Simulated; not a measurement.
# Ru2Ag2F10, PBE: a self-consistent calculation at fixed positions

Program: an electronic-structure code (development build), plane waves with its own PAW datasets. The cell is a known structure type with other elements put in, then strained and with its atoms displaced. It was generated, and needn't be a real material.

## Input

Lengths are in Å, energies in eV and positions fractional. Keys for the starting density, mixing and convergence are left out.

```yaml
crystal:
  lattice:
    - [3.689556, 3.733884, 0.155453]
    - [3.860751, -3.897134, 0.038914]
    - [3.242066, -0.177415, -6.801798]
  atoms:
    - { symbol: Ru, position: [0.025754, 0.997896, 0.987054] }
    - { symbol: Ru, position: [0.00634, 0.994462, 0.484056] }
    - { symbol: Ag, position: [0.502186, 0.486707, 0.000782] }
    - { symbol: Ag, position: [0.500133, 0.491283, 0.499126] }
    - { symbol: F, position: [0.978601, 0.034985, 0.761539] }
    - { symbol: F, position: [0.039141, 0.961923, 0.266682] }
    - { symbol: F, position: [0.309135, 0.272088, 0.369604] }
    - { symbol: F, position: [0.705192, 0.678724, 0.123588] }
    - { symbol: F, position: [0.712859, 0.724988, 0.615344] }
    - { symbol: F, position: [0.301525, 0.29798, 0.871752] }
    - { symbol: F, position: [0.202121, 0.747843, 0.549127] }
    - { symbol: F, position: [0.262929, 0.771606, 0.950359] }
    - { symbol: F, position: [0.812255, 0.266498, 0.449783] }
    - { symbol: F, position: [0.729794, 0.194944, 0.063274] }
kpoints:
  mp_grid: { grid: [4, 4, 3], shift: [0.0, 0.0, 0.5] }
magnetization:
  spin_polarized: false
scf:
  occupations: { method: fermi_dirac }
  lower_state_search: "off"
hamiltonian:
  pseudopotentials: { kind: paw }
  xc: pbe
basis:
  ecutwfc: 420
```

## Result

- Free energy: -35010.8724 eV per cell, -2500.7766 eV per atom (its zero depends on the PAW datasets)
- Energy extrapolated to zero smearing: -35010.6373 eV per cell
- Valence electrons: 140
- k-points at the start of the run: 26
- Spin: not polarised

Electrons near each atom are the smooth valence density's integral over a sphere (radii in Å: Ru 1.40, Ag 1.40, F 0.96). The spheres may overlap, only waves up to 11 Å⁻¹ are summed, and the values aren't ionic charges.

| Atom | Electrons |
|---|---|
| Ru 1 | 16.07 |
| Ru 2 | 16.95 |
| Ag 3 | 18.24 |
| Ag 4 | 18.01 |
| F 5 | 6.86 |
| F 6 | 6.93 |
| F 7 | 6.71 |
| F 8 | 6.67 |
| F 9 | 6.71 |
| F 10 | 6.71 |
| F 11 | 6.85 |
| F 12 | 6.82 |
| F 13 | 6.80 |
| F 14 | 6.73 |

Long-wave Fourier components of the smooth valence density, as its integral over the cell times exp(-iG·r), in electrons:

| h k l | d, Å | Re | Im |
|---|---|---|---|
| 0 0 1 | 6.880 | -0.53 | -1.35 |
| 0 1 0 | 5.184 | 1.71 | -1.54 |
| 1 0 0 | 5.047 | 1.12 | -2.82 |
| 0 1 1 | 5.000 | -4.19 | -0.90 |
| 1 0 1 | 4.741 | 0.48 | -0.89 |
| 1 -1 0 | 3.811 | 62.3 | -6.76 |
| 1 1 1 | 3.753 | -0.14 | -0.61 |
| 1 0 -1 | 3.621 | -10.7 | -1.81 |
| 0 1 -1 | 3.612 | 6.69 | -1.09 |
| 1 1 0 | 3.449 | 61.6 | 0.13 |
| 0 0 2 | 3.440 | 55.1 | 5.15 |
| 0 1 2 | 3.429 | 5.26 | 6.21 |
| 1 -1 -1 | 3.380 | 4.22 | -0.82 |
| 1 0 2 | 3.297 | 7.87 | 4.46 |

This state isn't known to be the ground state.
